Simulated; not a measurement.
# Cl6CdFe, r2SCAN0: a self-consistent calculation at fixed positions

Program: an electronic-structure code (development build), plane waves with its own PAW datasets. The cell is a known structure type with other elements put in, at an estimated volume. It was generated, and needn't be a real material.

## Input

Lengths are in Å, energies in eV and positions fractional. Keys for the starting density, mixing and convergence are left out.

```yaml
crystal:
  lattice:
    - [6.35658583, 0.0, 0.0]
    - [-3.17829341, 5.50496863, 0.0]
    - [0.0, -3.66997512, 5.70948108]
  atoms:
    - { symbol: Cl, position: [0.421, 0.23, 0.249] }
    - { symbol: Cl, position: [0.019, 0.44, 0.249] }
    - { symbol: Cl, position: [0.809, 0.828, 0.249] }
    - { symbol: Cl, position: [0.579, 0.77, 0.751] }
    - { symbol: Cl, position: [0.981, 0.56, 0.751] }
    - { symbol: Cl, position: [0.191, 0.172, 0.751] }
    - { symbol: Cd, position: [0.5, 0.0, 0.5] }
    - { symbol: Fe, position: [0.0, 0.0, 0.0] }
kpoints:
  mp_grid: { grid: [2, 3, 2], shift: [0, 0, 0] }
magnetization:
  spin_polarized: false
scf:
  occupations: { method: fermi_dirac, width: 0.0376 }
hamiltonian:
  pseudopotentials: { kind: paw }
  xc: r2scan0
basis:
  ecutwfc: 500
```

## Result

The hybrid ran on the mesh above. Its free energy and density were then corrected to a 4×4×3 mesh, by adding the change that an r2SCAN run showed between the two meshes.

- Free energy: -19254.4413 eV per cell, -2406.8052 eV per atom (its zero depends on the PAW datasets)
- Valence electrons: 78
- k-points at the start of the run: 8
- Spin: not polarised

Electrons near each atom are the smooth valence density's integral over a sphere (radii in Å: Cl 1.28, Cd 1.40, Fe 1.40). The spheres may overlap, only waves up to 11 Å⁻¹ are summed, and the values aren't ionic charges.

| Atom | Electrons |
|---|---|
| Cl 1 | 6.12 |
| Cl 2 | 6.12 |
| Cl 3 | 6.12 |
| Cl 4 | 6.12 |
| Cl 5 | 6.12 |
| Cl 6 | 6.12 |
| Cd 7 | 18.24 |
| Fe 8 | 15.10 |

Long-wave Fourier components of the smooth valence density, as its integral over the cell times exp(-iG·r), in electrons:

| h k l | d, Å | Re | Im |
|---|---|---|---|
| 0 0 1 | 5.710 | -2.96 | 0.00 |
| 1 0 0 | 5.241 | 2.15 | 0.00 |
| 1 -1 0 | 5.241 | 2.15 | 0.00 |
| 0 1 -1 | 5.241 | 2.14 | 0.00 |
| 1 0 -1 | 4.631 | 26.2 | 0.00 |
| 1 -1 1 | 4.631 | 26.2 | 0.00 |
| 0 1 0 | 4.631 | 26.2 | 0.00 |
| 1 0 1 | 3.380 | 28.8 | 0.00 |
| 1 -1 -1 | 3.380 | 28.8 | 0.00 |
| 0 1 -2 | 3.380 | 28.8 | 0.00 |
| 1 1 -1 | 3.178 | 15.3 | 0.00 |
| 2 -1 0 | 3.178 | 15.3 | 0.00 |
| 1 -2 1 | 3.178 | 15.3 | 0.00 |
| 0 1 1 | 2.909 | -5.46 | 0.00 |

This state isn't known to be the ground state.
